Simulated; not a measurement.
# TbB6, PBE: a self-consistent calculation at fixed positions

Program: an electronic-structure code (development build), plane waves with its own PAW datasets. The cell is a known structure type with other elements put in, then strained and with its atoms displaced. It was generated, and needn't be a real material.

## Input

Lengths are in Å, energies in eV and positions fractional. Keys for the starting density, mixing and convergence are left out.

```yaml
crystal:
  lattice:
    - [3.849716, 0.035517, -0.009544]
    - [0.035517, 3.927227, -0.056838]
    - [-0.009544, -0.056838, 4.075204]
  atoms:
    - { symbol: Tb, position: [0.97752, 0.979332, 0.009028] }
    - { symbol: B, position: [0.214838, 0.481359, 0.501866] }
    - { symbol: B, position: [0.530457, 0.173876, 0.483998] }
    - { symbol: B, position: [0.791363, 0.475496, 0.534269] }
    - { symbol: B, position: [0.522238, 0.811968, 0.501248] }
    - { symbol: B, position: [0.511118, 0.532469, 0.212897] }
    - { symbol: B, position: [0.475576, 0.522431, 0.770141] }
kpoints:
  mp_grid: { grid: [5, 5, 5], shift: [0.0, 0.5, 0.5] }
magnetization:
  spin_polarized: false
scf:
  occupations: { method: fermi_dirac }
  lower_state_search: "off"
hamiltonian:
  pseudopotentials: { kind: paw }
  xc: pbe
basis:
  ecutwfc: 420
```

## Result

- Free energy: -10874.8771 eV per cell, -1553.5539 eV per atom (its zero depends on the PAW datasets)
- Energy extrapolated to zero smearing: -10874.4810 eV per cell
- Valence electrons: 37
- k-points at the start of the run: 63
- Spin: not polarised

Electrons near each atom are the smooth valence density's integral over a sphere (radii in Å: Tb 1.40, B 1.15). The spheres may overlap, only waves up to 11 Å⁻¹ are summed, and the values aren't ionic charges.

| Atom | Electrons |
|---|---|
| Tb 1 | 16.91 |
| B 2 | 4.05 |
| B 3 | 4.06 |
| B 4 | 4.13 |
| B 5 | 4.25 |
| B 6 | 3.74 |
| B 7 | 4.08 |

Long-wave Fourier components of the smooth valence density, as the integral over the cell of the density times exp(-iG·r), in electrons:

| h k l | d, Å | Re | Im |
|---|---|---|---|
| 0 0 1 | 4.074 | 6.69 | -0.48 |
| 0 1 0 | 3.926 | 7.56 | 2.04 |
| 1 0 0 | 3.849 | 6.81 | 2.42 |
| 0 1 -1 | 2.868 | 12.1 | 2.98 |
| 1 0 -1 | 2.804 | 12.3 | 1.59 |
| 1 0 1 | 2.792 | 12.5 | 0.68 |
| 0 1 1 | 2.788 | 12.0 | 0.77 |
| 1 1 0 | 2.774 | 11.4 | 2.65 |
| 1 -1 0 | 2.724 | 11.4 | 1.09 |
| 1 1 -1 | 2.318 | 10.2 | 2.79 |
| 1 -1 1 | 2.282 | 10.6 | -0.64 |
| 1 1 1 | 2.268 | 10.2 | 1.90 |
| 1 -1 -1 | 2.247 | 10.4 | 0.39 |
| 0 0 2 | 2.037 | 9.17 | -1.23 |

This state isn't known to be the ground state. Spin polarisation was switched off, and a magnetic state may lie much lower.
